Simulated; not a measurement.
# Co2Sb2S2Rh, r2SCAN: a self-consistent calculation at fixed positions

Program: an electronic-structure code (development build), plane waves with its own PAW datasets. The cell is a crystal's, with a point defect. It was generated, and needn't be a real material.

## Input

Lengths are in Å, energies in eV and positions fractional. Keys for the starting density, mixing and convergence are left out.

```yaml
crystal:
  lattice:
    - [5.033522, 0.018379, 0.012021]
    - [0.022072, 6.084562, 0.032628]
    - [0.0089, 0.020116, 3.790401]
  atoms:
    - { symbol: Co, position: [0.28373, 0.995643, 0.002366] }
    - { symbol: Co, position: [0.71812, 0.499594, 0.502907] }
    - { symbol: Sb, position: [0.051632, 0.371552, 0.991552] }
    - { symbol: Sb, position: [0.961646, 0.876799, 0.502533] }
    - { symbol: S, position: [0.454003, 0.633429, 0.999202] }
    - { symbol: S, position: [0.541648, 0.133768, 0.496818] }
    - { symbol: Rh, position: [0.304206, 0.646567, 0.446681] }
kpoints:
  mp_grid: { grid: [4, 3, 5], shift: [0.5, 0.5, 0.5] }
magnetization:
  spin_polarized: false
scf:
  occupations: { method: fermi_dirac }
  lower_state_search: "off"
hamiltonian:
  pseudopotentials: { kind: paw }
  xc: r2scan
basis:
  ecutwfc: 500
```

## Result

- Free energy: -31485.1645 eV per cell, -4497.8806 eV per atom (its zero depends on the PAW datasets)
- Energy extrapolated to zero smearing: -31485.0939 eV per cell
- Valence electrons: 93
- k-points at the start of the run: 30
- Spin: not polarised

Electrons near each atom are the smooth valence density's integral over a sphere (radii in Å: Co 1.39, Sb 1.40, S 1.32, Rh 1.40). The spheres may overlap, only waves up to 11 Å⁻¹ are summed, and the values aren't ionic charges.

| Atom | Electrons |
|---|---|
| Co 1 | 16.85 |
| Co 2 | 16.99 |
| Sb 3 | 13.18 |
| Sb 4 | 13.48 |
| S 5 | 6.60 |
| S 6 | 5.32 |
| Rh 7 | 17.62 |

Long-wave Fourier components of the smooth valence density, as its integral over the cell times exp(-iG·r), in electrons:

| h k l | d, Å | Re | Im |
|---|---|---|---|
| 0 1 0 | 6.084 | -8.78 | 12.0 |
| 1 0 0 | 5.033 | 3.63 | -14.5 |
| 1 1 0 | 3.892 | 10.1 | -18.3 |
| 1 -1 0 | 3.865 | -4.43 | -11.4 |
| 0 0 1 | 3.790 | -12.0 | -3.48 |
| 0 1 1 | 3.232 | 18.9 | -15.7 |
| 0 1 -1 | 3.202 | 12.5 | -18.7 |
| 0 2 0 | 3.042 | 21.8 | 2.89 |
| 1 0 1 | 3.035 | -0.63 | -19.8 |
| 1 0 -1 | 3.021 | 6.76 | -23.4 |
| 1 1 1 | 2.730 | -20.9 | -20.0 |
| 1 -1 -1 | 2.710 | -10.1 | 4.99 |
| 1 -1 1 | 2.702 | -5.26 | 8.71 |
| 1 1 -1 | 2.701 | -23.1 | -13.1 |

This state isn't known to be the ground state.
